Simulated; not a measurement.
# Cu2La2Sb4, r2SCAN: a self-consistent calculation at fixed positions

Program: an electronic-structure code (development build), plane waves with its own PAW datasets. The cell is a known structure type with other elements put in, then strained and with its atoms displaced. It was generated, and needn't be a real material.

## Input

Lengths are in Å, energies in eV and positions fractional. Keys for the starting density, mixing and convergence are left out.

```yaml
crystal:
  lattice:
    - [4.202517, -0.000145, -0.00331]
    - [-0.000145, 4.185448, -0.016741]
    - [-0.008191, -0.041428, 10.249724]
  atoms:
    - { symbol: Cu, position: [0.755436, 0.341285, 0.024359] }
    - { symbol: Cu, position: [0.189569, 0.761849, 0.009429] }
    - { symbol: La, position: [0.281188, 0.238212, 0.76817] }
    - { symbol: La, position: [0.746891, 0.741735, 0.243537] }
    - { symbol: Sb, position: [0.246806, 0.174995, 0.313054] }
    - { symbol: Sb, position: [0.761731, 0.721129, 0.666331] }
    - { symbol: Sb, position: [0.787264, 0.193234, 0.495488] }
    - { symbol: Sb, position: [0.265115, 0.727961, 0.508015] }
kpoints:
  mp_grid: { grid: [4, 4, 2], shift: [0.5, 0.5, 0.5] }
magnetization:
  spin_polarized: false
scf:
  occupations: { method: cold, width: 0.0827 }
  lower_state_search: "off"
hamiltonian:
  pseudopotentials: { kind: paw }
  xc: r2scan
basis:
  ecutwfc: 500
```

## Result

- Free energy: -51782.7600 eV per cell, -6472.8450 eV per atom (its zero depends on the PAW datasets)
- Energy extrapolated to zero smearing: -51782.7576 eV per cell
- Valence electrons: 120
- k-points at the start of the run: 16
- Spin: not polarised

Electrons near each atom are the smooth valence density's integral over a sphere (radii in Å: Cu 1.40, La 1.40, Sb 1.40). The spheres may overlap, only waves up to 11 Å⁻¹ are summed, and the values aren't ionic charges.

| Atom | Electrons |
|---|---|
| Cu 1 | 18.29 |
| Cu 2 | 18.26 |
| La 3 | 8.29 |
| La 4 | 8.44 |
| Sb 5 | 13.53 |
| Sb 6 | 13.58 |
| Sb 7 | 13.53 |
| Sb 8 | 13.55 |

Long-wave Fourier components of the smooth valence density, as the integral over the cell of the density times exp(-iG·r), in electrons:

| h k l | d, Å | Re | Im |
|---|---|---|---|
| 0 0 1 | 10.249 | -2.59 | -4.52 |
| 0 0 2 | 5.125 | 28.3 | -8.61 |
| 1 0 0 | 4.202 | 7.90 | 1.03 |
| 0 1 0 | 4.185 | -2.14 | 4.30 |
| 1 0 -1 | 3.890 | 9.81 | 0.67 |
| 1 0 1 | 3.886 | -0.92 | -1.48 |
| 0 1 -1 | 3.886 | -2.19 | 4.50 |
| 0 1 1 | 3.864 | -19.0 | -4.26 |
| 0 0 3 | 3.417 | 26.5 | -4.89 |
| 0 1 -2 | 3.255 | -21.8 | -2.82 |
| 1 0 -2 | 3.252 | -9.82 | 3.31 |
| 1 0 2 | 3.247 | 25.5 | 0.78 |
| 0 1 2 | 3.229 | 7.63 | 11.8 |
| 1 -1 0 | 2.966 | -17.3 | -14.0 |

This state isn't known to be the ground state.
